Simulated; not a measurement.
# Zr4Ni2, r2SCAN: a self-consistent calculation at fixed positions

Program: an electronic-structure code (development build), plane waves with its own PAW datasets. The cell matches entry 2310220 of the Crystallography Open Database, at 1.040 times its volume per atom.

## Input

Lengths are in Å, energies in eV and positions fractional. Keys for the starting density, mixing and convergence are left out.

```yaml
crystal:
  lattice:
    - [0.0, 0.0, 5.309298]
    - [3.280702, -3.280702, 2.654649]
    - [3.280702, 3.280702, -2.654649]
  atoms:
    - { symbol: Zr, position: [0.6629, 0.5, 0.8258] }
    - { symbol: Zr, position: [0.1629, 0.1742, 0.5] }
    - { symbol: Zr, position: [0.3371, 0.5, 0.1742] }
    - { symbol: Zr, position: [0.8371, 0.8258, 0.5] }
    - { symbol: Ni, position: [0.25, 0.0, 0.0] }
    - { symbol: Ni, position: [0.75, 0.0, 0.0] }
kpoints:
  mp_grid: { grid: [4, 4, 4], shift: [0.0, 0.0, 0.0] }
magnetization:
  spin_polarized: false
scf:
  occupations: { method: fermi_dirac, width: 0.0158 }
  lower_state_search: "off"
hamiltonian:
  pseudopotentials: { kind: paw }
  xc: r2scan
basis:
  ecutwfc: 500
```

## Result

- Free energy: -28472.4604 eV per cell, -4745.4101 eV per atom (its zero depends on the PAW datasets)
- Energy extrapolated to zero smearing: -28472.4573 eV per cell
- Valence electrons: 84
- k-points at the start of the run: 13
- Spin: not polarised

Electrons near each atom are the smooth valence density's integral over a sphere (radii in Å: Zr 1.40, Ni 1.38). The spheres may overlap, only waves up to 11 Å⁻¹ are summed, and the values aren't ionic charges.

| Atom | Electrons |
|---|---|
| Zr 1 | 10.01 |
| Zr 2 | 10.01 |
| Zr 3 | 10.01 |
| Zr 4 | 10.01 |
| Ni 5 | 17.83 |
| Ni 6 | 17.83 |

Long-wave Fourier components of the smooth valence density, as its integral over the cell times exp(-iG·r), in electrons:

| h k l | d, Å | Re | Im |
|---|---|---|---|
| 0 0 1 | 4.640 | 22.4 | 0.00 |
| 0 1 0 | 4.640 | 22.4 | 0.00 |
| 0 1 1 | 3.281 | 16.5 | 0.00 |
| 0 1 -1 | 3.281 | 16.5 | 0.00 |
| 2 1 -1 | 2.655 | -5.59 | 0.00 |
| 1 0 1 | 2.568 | -14.5 | 0.00 |
| 1 0 -2 | 2.568 | 14.5 | 0.00 |
| 1 1 1 | 2.568 | 14.5 | 0.00 |
| 1 1 -2 | 2.568 | -14.5 | 0.00 |
| 1 2 0 | 2.568 | -14.5 | 0.00 |
| 1 2 -1 | 2.568 | 14.5 | 0.00 |
| 1 -1 0 | 2.568 | 14.5 | 0.00 |
| 1 -1 -1 | 2.568 | -14.5 | 0.00 |
| 0 0 2 | 2.320 | 26.7 | 0.00 |

This state isn't known to be the ground state.
